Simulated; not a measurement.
# Ca8N4Be4, r2SCAN: a self-consistent calculation at fixed positions

Program: an electronic-structure code (development build), plane waves with its own PAW datasets. The cell is a known structure type with other elements put in, at an estimated volume. It was generated, and needn't be a real material.

## Input

Lengths are in Å, energies in eV and positions fractional. Keys for the starting density, mixing and convergence are left out.

```yaml
crystal:
  lattice:
    - [0.0, 5.123159, 5.123159]
    - [5.123159, 0.0, 5.123159]
    - [5.123159, 5.123159, 0.0]
  atoms:
    - { symbol: Ca, position: [0.23899, 0.23899, 0.23899] }
    - { symbol: Ca, position: [0.21697, 0.76101, 0.76101] }
    - { symbol: Ca, position: [0.23899, 0.23899, 0.78303] }
    - { symbol: Ca, position: [0.76101, 0.21697, 0.76101] }
    - { symbol: Ca, position: [0.78303, 0.23899, 0.23899] }
    - { symbol: Ca, position: [0.76101, 0.76101, 0.76101] }
    - { symbol: Ca, position: [0.23899, 0.78303, 0.23899] }
    - { symbol: Ca, position: [0.76101, 0.76101, 0.21697] }
    - { symbol: "N", position: [0.0, 0.0, 0.0] }
    - { symbol: "N", position: [0.5, 0.0, 0.0] }
    - { symbol: "N", position: [0.0, 0.0, 0.5] }
    - { symbol: "N", position: [0.0, 0.5, 0.0] }
    - { symbol: Be, position: [0.5, 0.5, 0.5] }
    - { symbol: Be, position: [0.0, 0.5, 0.5] }
    - { symbol: Be, position: [0.5, 0.5, 0.0] }
    - { symbol: Be, position: [0.5, 0.0, 0.5] }
kpoints:
  mp_grid: { grid: [3, 3, 3], shift: [0.0, 0.0, 0.0] }
magnetization:
  spin_polarized: false
scf:
  occupations: { method: cold, width: 0.0793 }
  lower_state_search: "off"
hamiltonian:
  pseudopotentials: { kind: paw }
  xc: r2scan
basis:
  ecutwfc: 500
```

## Result

- Free energy: -16483.2609 eV per cell, -1030.2038 eV per atom (its zero depends on the PAW datasets)
- Energy extrapolated to zero smearing: -16483.2591 eV per cell
- Valence electrons: 108
- k-points at the start of the run: 4
- Spin: not polarised

Electrons near each atom are the smooth valence density's integral over a sphere (radii in Å: Ca 1.40, N 1.02, Be 1.31). The spheres may overlap, only waves up to 11 Å⁻¹ are summed, and the values aren't ionic charges.

| Atom | Electrons |
|---|---|
| Ca 1 | 8.67 |
| Ca 2 | 8.67 |
| Ca 3 | 8.67 |
| Ca 4 | 8.67 |
| Ca 5 | 8.67 |
| Ca 6 | 8.67 |
| Ca 7 | 8.67 |
| Ca 8 | 8.67 |
| N 9 | 4.72 |
| N 10 | 4.72 |
| N 11 | 4.72 |
| N 12 | 4.72 |
| Be 13 | 1.59 |
| Be 14 | 1.59 |
| Be 15 | 1.59 |
| Be 16 | 1.59 |

Long-wave Fourier components of the smooth valence density, as its integral over the cell times exp(-iG·r), in electrons:

| h k l | d, Å | Re | Im |
|---|---|---|---|
| 0 0 1 | 5.916 | 13.4 | 0.00 |
| 0 1 0 | 5.916 | 13.4 | 0.00 |
| 1 0 0 | 5.916 | 13.4 | 0.00 |
| 1 1 1 | 5.916 | -13.4 | 0.00 |
| 0 1 -1 | 3.623 | 1.22 | 0.00 |
| 1 0 -1 | 3.623 | 1.22 | 0.00 |
| 1 1 2 | 3.623 | -1.22 | 0.00 |
| 1 2 1 | 3.623 | -1.22 | 0.00 |
| 1 -1 0 | 3.623 | 1.22 | 0.00 |
| 2 1 1 | 3.623 | -1.22 | 0.00 |
| 0 1 2 | 3.089 | 4.69 | 0.00 |
| 0 2 1 | 3.089 | 4.69 | 0.00 |
| 1 0 2 | 3.089 | 4.69 | 0.00 |
| 1 1 -1 | 3.089 | -4.69 | 0.00 |

This state isn't known to be the ground state.
